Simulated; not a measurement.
# KPdO6Mg, PBE: a self-consistent calculation at fixed positions

Program: an electronic-structure code (development build), plane waves with its own PAW datasets. The cell is a crystal's, with a point defect. It was generated, and needn't be a real material.

## Input

Lengths are in Å, energies in eV and positions fractional. Keys for the starting density, mixing and convergence are left out.

```yaml
crystal:
  lattice:
    - [-0.015569, 4.032666, 3.968447]
    - [4.002164, 0.13595, 3.816928]
    - [4.034787, 3.91377, 0.103326]
  atoms:
    - { symbol: K, position: [0.24065, 0.251588, 0.257664] }
    - { symbol: Pd, position: [0.997729, 0.997446, 0.009511] }
    - { symbol: O, position: [0.747262, 0.245736, 0.246382] }
    - { symbol: O, position: [0.252011, 0.732948, 0.248864] }
    - { symbol: O, position: [0.228489, 0.772021, 0.740216] }
    - { symbol: O, position: [0.7449, 0.259313, 0.753868] }
    - { symbol: O, position: [0.243539, 0.2344, 0.75901] }
    - { symbol: O, position: [0.741945, 0.770791, 0.231226] }
    - { symbol: Mg, position: [0.513399, 0.48683, 0.498499] }
kpoints:
  mp_grid: { grid: [4, 4, 4], shift: [0.0, 0.5, 0.0] }
magnetization:
  spin_polarized: false
scf:
  occupations: { method: fermi_dirac }
  lower_state_search: "off"
hamiltonian:
  pseudopotentials: { kind: paw }
  xc: pbe
basis:
  ecutwfc: 420
```

## Result

- Free energy: -13827.4955 eV per cell, -1536.3884 eV per atom (its zero depends on the PAW datasets)
- Energy extrapolated to zero smearing: -13827.2860 eV per cell
- Valence electrons: 73
- k-points at the start of the run: 32
- Spin: not polarised

Electrons near each atom are the smooth valence density's integral over a sphere (radii in Å: K 1.40, Pd 1.40, O 0.95, Mg 1.40). The spheres may overlap, only waves up to 11 Å⁻¹ are summed, and the values aren't ionic charges.

| Atom | Electrons |
|---|---|
| K 1 | 7.94 |
| Pd 2 | 18.27 |
| O 3 | 5.48 |
| O 4 | 5.50 |
| O 5 | 5.45 |
| O 6 | 5.49 |
| O 7 | 5.53 |
| O 8 | 5.54 |
| Mg 9 | 10.06 |

Long-wave Fourier components of the smooth valence density, as its integral over the cell times exp(-iG·r), in electrons:

| h k l | d, Å | Re | Im |
|---|---|---|---|
| 1 0 0 | 4.641 | 6.85 | -5.79 |
| 1 1 1 | 4.617 | 7.14 | 6.30 |
| 0 0 1 | 4.449 | 6.47 | -7.51 |
| 0 1 0 | 4.401 | 7.04 | -7.13 |
| 0 1 1 | 4.026 | 25.1 | 0.96 |
| 1 0 1 | 3.899 | 24.7 | 0.67 |
| 1 1 0 | 3.835 | 24.8 | 0.34 |
| 2 1 1 | 2.829 | 13.9 | -0.46 |
| 1 1 2 | 2.808 | 13.9 | -1.33 |
| 1 0 -1 | 2.794 | 13.8 | 0.38 |
| 1 -1 0 | 2.794 | 13.9 | -1.32 |
| 1 2 1 | 2.760 | 13.7 | 0.43 |
| 0 1 -1 | 2.648 | 13.3 | 0.77 |
| 1 -1 -1 | 2.430 | 0.50 | 5.56 |

This state isn't known to be the ground state.
